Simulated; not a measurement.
# I2NC5H3, LDA: a self-consistent calculation at fixed positions

Program: an electronic-structure code (development build), plane waves with its own PAW datasets. The cell matches entry 2012993 of the Crystallography Open Database, at 1.038 times its volume per atom.

## Input

Lengths are in Å, energies in eV and positions fractional. Keys for the starting density, mixing and convergence are left out.

```yaml
crystal:
  lattice:
    - [0.0, 8.61134877, 3.13650319]
    - [3.4442864, 0.0, 3.13650319]
    - [3.4442864, 8.61134877, 0.0]
  atoms:
    - { symbol: I, position: [0.68431, 0.02609, 0.97391] }
    - { symbol: I, position: [0.02609, 0.68431, 0.31569] }
    - { symbol: "N", position: [0.7865, 0.7865, 0.2135] }
    - { symbol: C, position: [0.608, 0.7396, 0.2604] }
    - { symbol: C, position: [0.7396, 0.608, 0.392] }
    - { symbol: C, position: [0.3793, 0.5213, 0.4787] }
    - { symbol: C, position: [0.5213, 0.3793, 0.6207] }
    - { symbol: H, position: [0.2595, 0.4975, 0.5025] }
    - { symbol: H, position: [0.4975, 0.2595, 0.7405] }
    - { symbol: C, position: [0.342, 0.342, 0.658] }
    - { symbol: H, position: [0.1914, 0.1914, 0.8086] }
kpoints:
  mp_grid: { grid: [4, 4, 4], shift: [0.5, 0.5, 0.0] }
magnetization:
  spin_polarized: false
scf:
  occupations: { method: fermi_dirac }
  lower_state_search: "off"
hamiltonian:
  pseudopotentials: { kind: paw }
  xc: lda
basis:
  ecutwfc: 420
```

## Result

- Free energy: -16343.5767 eV per cell, -1485.7797 eV per atom (its zero depends on the PAW datasets)
- Energy extrapolated to zero smearing: -16343.5767 eV per cell
- Valence electrons: 62
- k-points at the start of the run: 15
- Spin: not polarised

Electrons near each atom are the smooth valence density's integral over a sphere (radii in Å: I 1.40, N 1.02, C 1.06, H 0.66). The spheres may overlap, only waves up to 11 Å⁻¹ are summed, and the values aren't ionic charges.

| Atom | Electrons |
|---|---|
| I 1 | 15.11 |
| I 2 | 15.11 |
| N 3 | 5.46 |
| C 4 | 4.58 |
| C 5 | 4.58 |
| C 6 | 4.81 |
| C 7 | 4.81 |
| H 8 | 1.07 |
| H 9 | 1.07 |
| C 10 | 4.79 |
| H 11 | 1.06 |

Long-wave Fourier components of the smooth valence density, as its integral over the cell times exp(-iG·r), in electrons:

| h k l | d, Å | Re | Im |
|---|---|---|---|
| 1 0 1 | 8.611 | 2.06 | 0.00 |
| 1 1 1 | 4.479 | -1.47 | 12.9 |
| 0 1 0 | 4.479 | -1.47 | 12.9 |
| 0 0 1 | 4.479 | -1.47 | -12.9 |
| 1 0 0 | 4.479 | -1.47 | 12.9 |
| 2 0 2 | 4.306 | -5.85 | 0.00 |
| 1 -1 1 | 3.608 | -15.9 | 15.9 |
| 2 0 1 | 3.608 | -15.9 | -15.9 |
| 2 1 2 | 3.608 | -15.9 | -15.9 |
| 1 0 2 | 3.608 | -15.9 | 15.9 |
| 0 1 1 | 3.444 | 41.0 | 0.00 |
| 1 1 2 | 3.198 | 1.64 | 0.00 |
| 1 -1 0 | 3.198 | 1.64 | 0.00 |
| 1 1 0 | 3.136 | -8.25 | 24.0 |

This state isn't known to be the ground state.
